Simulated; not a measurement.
# P2S7TaCs, PBEsol: a self-consistent calculation at fixed positions

Program: an electronic-structure code (development build), plane waves with its own PAW datasets. The cell is a known structure type with other elements put in, at an estimated volume, with no exact symmetry. It was generated, and needn't be a real material.

## Input

Lengths are in Å, energies in eV and positions fractional. Keys for the starting density, mixing and convergence are left out.

```yaml
crystal:
  lattice:
    - [4.05919212, 4.72147889, -0.00117176]
    - [4.21921596, -4.86609231, -0.13151102]
    - [1.02310256, -0.10728856, -6.76939245]
  atoms:
    - { symbol: P, position: [0.953984, 0.664199, 0.583772] }
    - { symbol: P, position: [0.337166, 0.080073, 0.41114] }
    - { symbol: S, position: [0.689361, 0.603193, 0.801695] }
    - { symbol: S, position: [0.378549, 0.344552, 0.225233] }
    - { symbol: S, position: [0.847957, 0.491817, 0.317835] }
    - { symbol: S, position: [0.480833, 0.171489, 0.646259] }
    - { symbol: S, position: [0.182617, 0.546169, 0.733886] }
    - { symbol: S, position: [0.431312, 0.806021, 0.28774] }
    - { symbol: S, position: [0.014601, 0.996717, 0.447518] }
    - { symbol: Ta, position: [0.495511, 0.493673, 0.478653] }
    - { symbol: Cs, position: [0.889033, 0.115182, 0.974331] }
kpoints:
  mp_grid: { grid: [3, 3, 3], shift: [0.0, 0.5, 0.5] }
magnetization:
  spin_polarized: false
scf:
  occupations: { method: fermi_dirac }
  lower_state_search: "off"
hamiltonian:
  pseudopotentials: { kind: paw }
  xc: pbesol
basis:
  ecutwfc: 420
```

## Result

- Free energy: -23071.2383 eV per cell, -2097.3853 eV per atom (its zero depends on the PAW datasets)
- Energy extrapolated to zero smearing: -23071.1814 eV per cell
- Valence electrons: 74
- k-points at the start of the run: 14
- Spin: not polarised

Electrons near each atom are the smooth valence density's integral over a sphere (radii in Å: P 1.39, S 1.32, Ta 1.40, Cs 1.40). The spheres may overlap, only waves up to 11 Å⁻¹ are summed, and the values aren't ionic charges.

| Atom | Electrons |
|---|---|
| P 1 | 5.16 |
| P 2 | 5.80 |
| S 3 | 5.37 |
| S 4 | 5.74 |
| S 5 | 5.32 |
| S 6 | 5.68 |
| S 7 | 5.50 |
| S 8 | 5.46 |
| S 9 | 5.58 |
| Ta 10 | 11.70 |
| Cs 11 | 6.69 |

Long-wave Fourier components of the smooth valence density, as its integral over the cell times exp(-iG·r), in electrons:

| h k l | d, Å | Re | Im |
|---|---|---|---|
| 0 0 1 | 6.750 | -20.2 | -2.82 |
| 0 1 0 | 6.306 | -11.9 | -2.90 |
| 1 0 0 | 6.125 | -8.99 | -0.55 |
| 0 1 1 | 4.981 | 5.88 | -5.56 |
| 1 0 1 | 4.798 | 6.27 | 10.7 |
| 1 -1 0 | 4.790 | 11.4 | -5.55 |
| 1 0 -1 | 4.313 | 12.5 | 1.54 |
| 0 1 -1 | 4.308 | 9.09 | 0.06 |
| 1 1 0 | 4.082 | 6.63 | 0.49 |
| 1 -1 -1 | 3.956 | -6.24 | 12.9 |
| 1 -1 1 | 3.859 | -6.44 | 8.84 |
| 1 1 1 | 3.779 | -8.94 | -3.72 |
| 0 0 2 | 3.375 | 0.74 | 6.24 |
| 1 1 -1 | 3.263 | 2.96 | 0.83 |

This state isn't known to be the ground state.
